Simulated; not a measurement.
# Pt4Dy2, r2SCAN +U: a self-consistent calculation at fixed positions

Program: an electronic-structure code (development build), plane waves with its own PAW datasets. The cell is strained, with displaced atoms. It was generated, and needn't be a real material.

## Input

Lengths are in Å, energies in eV and positions fractional. Keys for the starting density, mixing and convergence are left out.

```yaml
crystal:
  lattice:
    - [-0.035995, 3.803799, 3.771338]
    - [3.853887, -0.074525, 3.809868]
    - [3.737597, 3.726039, 0.041766]
  atoms:
    - { symbol: Pt, position: [0.616764, 0.63695, 0.635475] }
    - { symbol: Pt, position: [0.127199, 0.535366, 0.723536] }
    - { symbol: Pt, position: [0.597967, 0.643879, 0.122169] }
    - { symbol: Pt, position: [0.65512, 0.128449, 0.562284] }
    - { symbol: Dy, position: [0.003263, 0.968401, 0.047151], spin: 5.0 }
    - { symbol: Dy, position: [0.271281, 0.228246, 0.300433], spin: 5.0 }
kpoints:
  mp_grid: { grid: [4, 4, 4], shift: [0.0, 0.0, 0.5] }
magnetization:
  spin_polarized: true
scf:
  occupations: { method: gaussian, width: 0.0375 }
hamiltonian:
  pseudopotentials: { kind: paw }
  xc: r2scan
  hubbard:
    projectors: all-electron-ortho-atomic
    sites: [{ species: Dy, l: f, u_eff: 4.26 }]
basis:
  ecutwfc: 500
```

## Result

- Free energy: -71388.8448 eV per cell, -11898.1408 eV per atom (its zero depends on the PAW datasets)
- Energy extrapolated to zero smearing: -71388.8438 eV per cell
- Valence electrons: 112
- k-points at the start of the run: 32
- Spin: collinear
- Total spin moment of the cell: about 10.2 μB

Electrons near each atom are the smooth valence density's integral over a sphere (radii in Å: Pt 1.40, Dy 1.40). The spheres may overlap, only waves up to 11 Å⁻¹ are summed, and the values aren't ionic charges. The spin moments are the program's own, from other spheres that don't overlap.

| Atom | Electrons | Spin moment, μB |
|---|---|---|
| Pt 1 | 17.25 | -0.05 |
| Pt 2 | 17.20 | -0.05 |
| Pt 3 | 17.28 | -0.04 |
| Pt 4 | 17.27 | -0.04 |
| Dy 5 | 17.86 | 5.05 |
| Dy 6 | 17.85 | 5.05 |

Long-wave Fourier components of the smooth valence density, as its integral over the cell times exp(-iG·r), in electrons:

| h k l | d, Å | Re | Im |
|---|---|---|---|
| 0 1 0 | 4.470 | -4.63 | 2.40 |
| 1 0 0 | 4.409 | -6.64 | 3.42 |
| 1 1 1 | 4.355 | 3.14 | -9.56 |
| 0 0 1 | 4.292 | -4.47 | 0.74 |
| 0 1 1 | 3.811 | -5.87 | 0.29 |
| 1 0 1 | 3.800 | 8.55 | -0.75 |
| 1 1 0 | 3.769 | -3.96 | 0.31 |
| 1 -1 0 | 2.746 | 23.8 | 5.65 |
| 1 2 1 | 2.709 | 21.8 | 3.05 |
| 2 1 1 | 2.678 | 21.2 | -3.13 |
| 0 1 -1 | 2.674 | 15.1 | 24.6 |
| 1 0 -1 | 2.652 | 22.1 | -6.03 |
| 1 1 2 | 2.639 | 15.7 | -11.4 |
| 0 2 1 | 2.334 | 16.1 | 26.4 |

This state isn't known to be the ground state. An open f shell has many self-consistent states, and a run often ends in a higher one.
